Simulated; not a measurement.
# SiF6N2Sr4Pd4In2, PBE: a self-consistent calculation at fixed positions

Program: an electronic-structure code (development build), plane waves with its own PAW datasets. The cell is a stack of two films. It was generated, and needn't be a real material.

## Input

Lengths are in Å, energies in eV and positions fractional. Keys for the starting density, mixing and convergence are left out.

```yaml
crystal:
  lattice:
    - [5.867353, -0.331849, 0.028752]
    - [-3.221546, 5.196096, -0.017707]
    - [0.066125, -0.008833, 14.173132]
  atoms:
    - { symbol: Si, position: [0.347103, 0.475152, 0.166986] }
    - { symbol: F, position: [0.481015, 0.324841, 0.230877] }
    - { symbol: F, position: [0.485243, 0.745532, 0.231136] }
    - { symbol: F, position: [0.078967, 0.337616, 0.231524] }
    - { symbol: F, position: [0.212308, 0.611269, 0.100437] }
    - { symbol: F, position: [0.616499, 0.603475, 0.100323] }
    - { symbol: F, position: [0.206032, 0.202579, 0.101367] }
    - { symbol: "N", position: [0.681827, 0.138421, 0.253152] }
    - { symbol: "N", position: [0.010719, 0.797888, 0.084996] }
    - { symbol: Sr, position: [0.029847, 0.01945, 0.816203] }
    - { symbol: Sr, position: [0.382086, 0.701405, 0.940431] }
    - { symbol: Sr, position: [1.0e-05, 0.509933, 0.631411] }
    - { symbol: Sr, position: [0.669627, 0.83968, 0.504714] }
    - { symbol: Pd, position: [0.702518, 0.349967, 0.406939] }
    - { symbol: Pd, position: [0.529583, 0.005136, 0.724345] }
    - { symbol: Pd, position: [0.165972, 0.818477, 0.412621] }
    - { symbol: Pd, position: [0.517443, 0.524304, 0.720636] }
    - { symbol: In, position: [0.696931, 0.361081, 0.881993] }
    - { symbol: In, position: [0.334768, 0.172363, 0.566651] }
kpoints:
  mp_grid: { grid: [4, 4, 2], shift: [0.0, 0.5, 0.0] }
magnetization:
  spin_polarized: false
scf:
  occupations: { method: fermi_dirac }
  lower_state_search: "off"
hamiltonian:
  pseudopotentials: { kind: paw }
  xc: pbe
basis:
  ecutwfc: 420
```

## Result

- Free energy: -59511.3500 eV per cell, -3132.1763 eV per atom (its zero depends on the PAW datasets)
- Energy extrapolated to zero smearing: -59511.1102 eV per cell
- Valence electrons: 194
- k-points at the start of the run: 16
- Spin: not polarised

Electrons near each atom are the smooth valence density's integral over a sphere (radii in Å: Si 1.40, F 0.96, N 1.02, Sr 1.40, Pd 1.40, In 1.40). The spheres may overlap, only waves up to 11 Å⁻¹ are summed, and the values aren't ionic charges.

| Atom | Electrons |
|---|---|
| Si 1 | 9.00 |
| F 2 | 6.72 |
| F 3 | 6.79 |
| F 4 | 6.83 |
| F 5 | 6.78 |
| F 6 | 6.82 |
| F 7 | 6.79 |
| N 8 | 4.09 |
| N 9 | 4.11 |
| Sr 10 | 8.06 |
| Sr 11 | 8.01 |
| Sr 12 | 8.07 |
| Sr 13 | 8.01 |
| Pd 14 | 17.07 |
| Pd 15 | 17.21 |
| Pd 16 | 17.10 |
| Pd 17 | 17.21 |
| In 18 | 11.45 |
| In 19 | 11.49 |

Long-wave Fourier components of the smooth valence density, as its integral over the cell times exp(-iG·r), in electrons:

| h k l | d, Å | Re | Im |
|---|---|---|---|
| 0 0 1 | 14.173 | -16.1 | 5.24 |
| 0 0 2 | 7.086 | -18.0 | -5.93 |
| 1 -1 0 | 5.313 | -8.53 | -18.9 |
| 0 1 0 | 5.006 | -15.5 | -3.94 |
| 1 -1 1 | 4.989 | 16.9 | 25.7 |
| 1 -1 -1 | 4.960 | 14.2 | 18.8 |
| 1 0 0 | 4.812 | -37.3 | -3.97 |
| 0 0 3 | 4.724 | -10.7 | -29.4 |
| 0 1 -1 | 4.721 | -12.6 | -4.92 |
| 0 1 1 | 4.719 | -12.0 | 14.0 |
| 1 0 1 | 4.567 | -8.15 | -22.7 |
| 1 0 -1 | 4.546 | 12.7 | 11.8 |
| 1 -1 2 | 4.269 | 18.7 | -43.9 |
| 1 -1 -2 | 4.233 | -26.4 | 6.76 |

This state isn't known to be the ground state.
